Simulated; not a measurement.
# Ru2B6Re2, r2SCAN: a self-consistent calculation at fixed positions

Program: an electronic-structure code (development build), plane waves with its own PAW datasets. The cell is a known structure type with other elements put in, at an estimated volume. It was generated, and needn't be a real material.

## Input

Lengths are in Å, energies in eV and positions fractional. Keys for the starting density, mixing and convergence are left out.

```yaml
crystal:
  lattice:
    - [4.809815, 0.0, 0.0]
    - [-2.404907, 4.165425, 0.0]
    - [0.0, 0.0, 4.82117]
  atoms:
    - { symbol: Ru, position: [0.3333, 0.6667, 0.25] }
    - { symbol: Ru, position: [0.6666, 0.3333, 0.75] }
    - { symbol: B, position: [0.774, 0.548, 0.25] }
    - { symbol: B, position: [0.226, 0.774, 0.75] }
    - { symbol: B, position: [0.452, 0.226, 0.25] }
    - { symbol: B, position: [0.226, 0.452, 0.75] }
    - { symbol: B, position: [0.774, 0.226, 0.25] }
    - { symbol: B, position: [0.548, 0.774, 0.75] }
    - { symbol: Re, position: [0.0, 0.0, 0.0] }
    - { symbol: Re, position: [0.0, 0.0, 0.5] }
kpoints:
  mp_grid: { grid: [4, 4, 4], shift: [0.0, 0.0, 0.0] }
magnetization:
  spin_polarized: false
scf:
  occupations: { method: gaussian, width: 0.042 }
  lower_state_search: "off"
hamiltonian:
  pseudopotentials: { kind: paw }
  xc: r2scan
basis:
  ecutwfc: 500
```

## Result

- Free energy: -34478.1523 eV per cell, -3447.8152 eV per atom (its zero depends on the PAW datasets)
- Energy extrapolated to zero smearing: -34478.1506 eV per cell
- Valence electrons: 80
- k-points at the start of the run: 21
- Spin: not polarised

Electrons near each atom are the smooth valence density's integral over a sphere (radii in Å: Ru 1.40, B 1.15, Re 1.40). The spheres may overlap, only waves up to 11 Å⁻¹ are summed, and the values aren't ionic charges.

| Atom | Electrons |
|---|---|
| Ru 1 | 15.15 |
| Ru 2 | 15.15 |
| B 3 | 3.61 |
| B 4 | 3.61 |
| B 5 | 3.61 |
| B 6 | 3.61 |
| B 7 | 3.61 |
| B 8 | 3.61 |
| Re 9 | 14.40 |
| Re 10 | 14.40 |

Long-wave Fourier components of the smooth valence density, as its integral over the cell times exp(-iG·r), in electrons:

| h k l | d, Å | Re | Im |
|---|---|---|---|
| 0 1 0 | 4.165 | 6.84 | 0.00 |
| 1 0 0 | 4.165 | 6.83 | 0.00 |
| 1 -1 0 | 4.165 | 6.83 | 0.00 |
| 0 1 1 | 3.152 | 12.3 | 0.00 |
| 0 1 -1 | 3.152 | -12.3 | 0.00 |
| 1 -1 1 | 3.152 | 12.3 | 0.01 |
| 1 -1 -1 | 3.152 | -12.3 | -0.01 |
| 1 0 1 | 3.152 | -12.3 | -0.01 |
| 1 0 -1 | 3.152 | 12.3 | 0.01 |
| 0 0 2 | 2.411 | -8.44 | 0.00 |
| 1 1 0 | 2.405 | 28.0 | 0.00 |
| 1 -2 0 | 2.405 | 28.0 | 0.00 |
| 2 -1 0 | 2.405 | 28.0 | 0.01 |
| 0 1 2 | 2.086 | 16.8 | 0.00 |

This state isn't known to be the ground state.
